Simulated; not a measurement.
# Ti2O4, PBE +U: a self-consistent calculation at fixed positions

Program: an electronic-structure code (development build), plane waves with its own PAW datasets. The cell is strained, with displaced atoms. It was generated, and needn't be a real material.

## Input

Lengths are in Å, energies in eV and positions fractional. Keys for the starting density, mixing and convergence are left out.

```yaml
crystal:
  lattice:
    - [-1.87421755, 1.77828164, 4.52933543]
    - [1.79828255, -1.98124728, 4.5798271]
    - [1.86477487, 1.97180459, -4.61000947]
  atoms:
    - { symbol: Ti, position: [0.01112967, 0.00510628, 0.02003881] }
    - { symbol: Ti, position: [0.75514049, 0.26440975, 0.51279582] }
    - { symbol: O, position: [0.1648706, 0.18190263, 0.99538445] }
    - { symbol: O, position: [0.8982331, 0.39633549, 0.44263908] }
    - { symbol: O, position: [0.57916379, 0.08151217, 0.51570378] }
    - { symbol: O, position: [0.82333534, 0.83285825, 0.01487397] }
kpoints:
  mp_grid: { grid: [5, 5, 7], shift: [0.5, 0.0, 0.0] }
magnetization:
  spin_polarized: true
scf:
  occupations: { method: fermi_dirac }
hamiltonian:
  pseudopotentials: { kind: paw }
  xc: pbe
  hubbard:
    projectors: all-electron-ortho-atomic
    sites: [{ species: Ti, l: d, u_eff: 4.31 }]
    double_counting: amf
basis:
  ecutwfc: 420
```

## Result

- Free energy: -7269.5731 eV per cell, -1211.5955 eV per atom (its zero depends on the PAW datasets)
- Energy extrapolated to zero smearing: -7269.5731 eV per cell
- Valence electrons: 48
- k-points at the start of the run: 88
- Spin: collinear, with every site's spin moment under 0.01 μB

Electrons near each atom are the smooth valence density's integral over a sphere (radii in Å: Ti 1.40, O 0.95). The spheres may overlap, only waves up to 11 Å⁻¹ are summed, and the values aren't ionic charges.

| Atom | Electrons |
|---|---|
| Ti 1 | 13.98 |
| Ti 2 | 13.92 |
| O 3 | 5.99 |
| O 4 | 6.09 |
| O 5 | 5.98 |
| O 6 | 6.06 |

Long-wave Fourier components of the smooth valence density, as its integral over the cell times exp(-iG·r), in electrons:

| h k l | d, Å | Re | Im |
|---|---|---|---|
| 1 1 -1 | 4.551 | -0.08 | 0.49 |
| 0 1 -1 | 3.520 | 12.3 | 12.2 |
| 1 0 -1 | 3.418 | 12.2 | -10.4 |
| 1 0 0 | 3.413 | 12.4 | 12.7 |
| 0 1 0 | 3.378 | 11.9 | -13.6 |
| 1 -1 0 | 2.627 | -0.02 | -0.02 |
| 0 0 1 | 2.612 | 0.24 | -1.63 |
| 1 2 -2 | 2.410 | -1.49 | 2.04 |
| 2 1 -2 | 2.356 | -1.89 | -1.54 |
| 1 2 -1 | 2.317 | -0.20 | -1.58 |
| 2 1 -1 | 2.309 | -2.60 | 0.96 |
| 1 1 -2 | 2.308 | 0.98 | 1.51 |
| 0 2 -1 | 2.294 | 2.43 | 0.02 |
| 2 2 -2 | 2.275 | 7.33 | -0.33 |

This state isn't known to be the ground state.
